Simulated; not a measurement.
# Ge4Ca2Be4, r2SCAN: a self-consistent calculation at fixed positions

Program: an electronic-structure code (development build), plane waves with its own PAW datasets. The cell is a known structure type with other elements put in, at an estimated volume, with no exact symmetry. It was generated, and needn't be a real material.

## Input

Lengths are in Å, energies in eV and positions fractional. Keys for the starting density, mixing and convergence are left out.

```yaml
crystal:
  lattice:
    - [4.0098128, 0.01586711, -0.00671196]
    - [0.01586711, 3.99879765, -0.02407759]
    - [-0.0165617, -0.05941434, 9.92104948]
  atoms:
    - { symbol: Ge, position: [0.277408, 0.266701, 0.354531] }
    - { symbol: Ge, position: [0.750266, 0.749438, 0.639319] }
    - { symbol: Ca, position: [0.252901, 0.291446, 0.730258] }
    - { symbol: Ca, position: [0.742302, 0.747261, 0.238711] }
    - { symbol: Be, position: [0.230053, 0.251284, 0.113238] }
    - { symbol: Be, position: [0.757722, 0.756142, 0.884214] }
    - { symbol: Ge, position: [0.76618, 0.205279, 0.009837] }
    - { symbol: Ge, position: [0.273474, 0.727907, 0.00729] }
    - { symbol: Be, position: [0.740186, 0.26234, 0.52203] }
    - { symbol: Be, position: [0.250206, 0.757715, 0.487434] }
kpoints:
  mp_grid: { grid: [5, 5, 2], shift: [0.0, 0.0, 0.0] }
magnetization:
  spin_polarized: false
scf:
  occupations: { method: fermi_dirac, width: 0.0105 }
  lower_state_search: "off"
hamiltonian:
  pseudopotentials: { kind: paw }
  xc: r2scan
basis:
  ecutwfc: 500
```

## Result

- Free energy: -21230.2190 eV per cell, -2123.0219 eV per atom (its zero depends on the PAW datasets)
- Energy extrapolated to zero smearing: -21230.2178 eV per cell
- Valence electrons: 84
- k-points at the start of the run: 26
- Spin: not polarised

Electrons near each atom are the smooth valence density's integral over a sphere (radii in Å: Ge 1.40, Ca 1.40, Be 1.31). The spheres may overlap, only waves up to 11 Å⁻¹ are summed, and the values aren't ionic charges.

| Atom | Electrons |
|---|---|
| Ge 1 | 13.09 |
| Ge 2 | 13.23 |
| Ca 3 | 8.50 |
| Ca 4 | 8.54 |
| Be 5 | 2.32 |
| Be 6 | 2.09 |
| Ge 7 | 13.22 |
| Ge 8 | 13.19 |
| Be 9 | 1.81 |
| Be 10 | 1.77 |

Long-wave Fourier components of the smooth valence density, as its integral over the cell times exp(-iG·r), in electrons:

| h k l | d, Å | Re | Im |
|---|---|---|---|
| 0 0 1 | 9.921 | 8.63 | -1.70 |
| 0 0 2 | 4.960 | 6.25 | -5.94 |
| 1 0 0 | 4.010 | -2.76 | 0.23 |
| 0 1 0 | 3.998 | -1.59 | 0.63 |
| 0 1 -1 | 3.724 | 7.77 | 2.00 |
| 1 0 -1 | 3.722 | 5.88 | -0.74 |
| 1 0 1 | 3.713 | -4.25 | 2.55 |
| 0 1 1 | 3.693 | -2.81 | 0.39 |
| 0 0 3 | 3.307 | 37.4 | -1.83 |
| 0 1 -2 | 3.131 | -13.8 | 1.48 |
| 1 0 -2 | 3.123 | -17.6 | 2.22 |
| 1 0 2 | 3.113 | 18.3 | -1.08 |
| 0 1 2 | 3.095 | 20.0 | -0.01 |
| 1 1 0 | 2.843 | -10.2 | 5.24 |

This state isn't known to be the ground state.
